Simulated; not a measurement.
# Pd2Ca2Ce, PBE: a self-consistent calculation at fixed positions

Program: an electronic-structure code (development build), plane waves with its own PAW datasets. The cell is a known structure type with other elements put in, then strained and with its atoms displaced. It was generated, and needn't be a real material.

## Input

Lengths are in Å, energies in eV and positions fractional. Keys for the starting density, mixing and convergence are left out.

```yaml
crystal:
  lattice:
    - [0.035815, 4.57669, 0.025556]
    - [4.619088, 0.035815, 0.075232]
    - [2.240422, 2.27669, -5.296869]
  atoms:
    - { symbol: Pd, position: [0.757856, 0.236097, 0.494617] }
    - { symbol: Pd, position: [0.246515, 0.748827, 0.509757] }
    - { symbol: Ca, position: [0.385108, 0.385698, 0.262702] }
    - { symbol: Ca, position: [0.640844, 0.625507, 0.743753] }
    - { symbol: Ce, position: [0.993305, 0.005311, 0.000821] }
kpoints:
  mp_grid: { grid: [4, 4, 4], shift: [0.5, 0.5, 0.5] }
magnetization:
  spin_polarized: false
scf:
  occupations: { method: fermi_dirac }
  lower_state_search: "off"
hamiltonian:
  pseudopotentials: { kind: paw }
  xc: pbe
basis:
  ecutwfc: 420
```

## Result

- Free energy: -24154.6819 eV per cell, -4830.9364 eV per atom (its zero depends on the PAW datasets)
- Energy extrapolated to zero smearing: -24154.4708 eV per cell
- Valence electrons: 68
- k-points at the start of the run: 32
- Spin: not polarised

Electrons near each atom are the smooth valence density's integral over a sphere (radii in Å: Pd 1.40, Ca 1.40, Ce 1.40). The spheres may overlap, only waves up to 11 Å⁻¹ are summed, and the values aren't ionic charges.

| Atom | Electrons |
|---|---|
| Pd 1 | 17.37 |
| Pd 2 | 17.37 |
| Ca 3 | 8.88 |
| Ca 4 | 8.86 |
| Ce 5 | 9.30 |

Long-wave Fourier components of the smooth valence density, as its integral over the cell times exp(-iG·r), in electrons:

| h k l | d, Å | Re | Im |
|---|---|---|---|
| 0 0 1 | 5.345 | -23.6 | 0.41 |
| 0 1 0 | 4.289 | -2.15 | 0.18 |
| 1 0 0 | 4.223 | -1.76 | 1.09 |
| 1 0 1 | 4.191 | -2.19 | 1.23 |
| 0 1 1 | 4.189 | -4.53 | 0.14 |
| 1 1 1 | 3.275 | -7.90 | -2.13 |
| 1 -1 0 | 3.225 | -7.70 | 1.34 |
| 0 1 -1 | 2.866 | 12.4 | -0.22 |
| 1 1 0 | 2.832 | 26.4 | 0.79 |
| 1 0 -1 | 2.826 | 10.4 | -0.29 |
| 1 0 2 | 2.797 | 10.9 | -0.80 |
| 1 -1 1 | 2.780 | 25.5 | -1.35 |
| 0 1 2 | 2.778 | 15.4 | -0.76 |
| 1 1 2 | 2.755 | 24.0 | 0.36 |

This state isn't known to be the ground state.
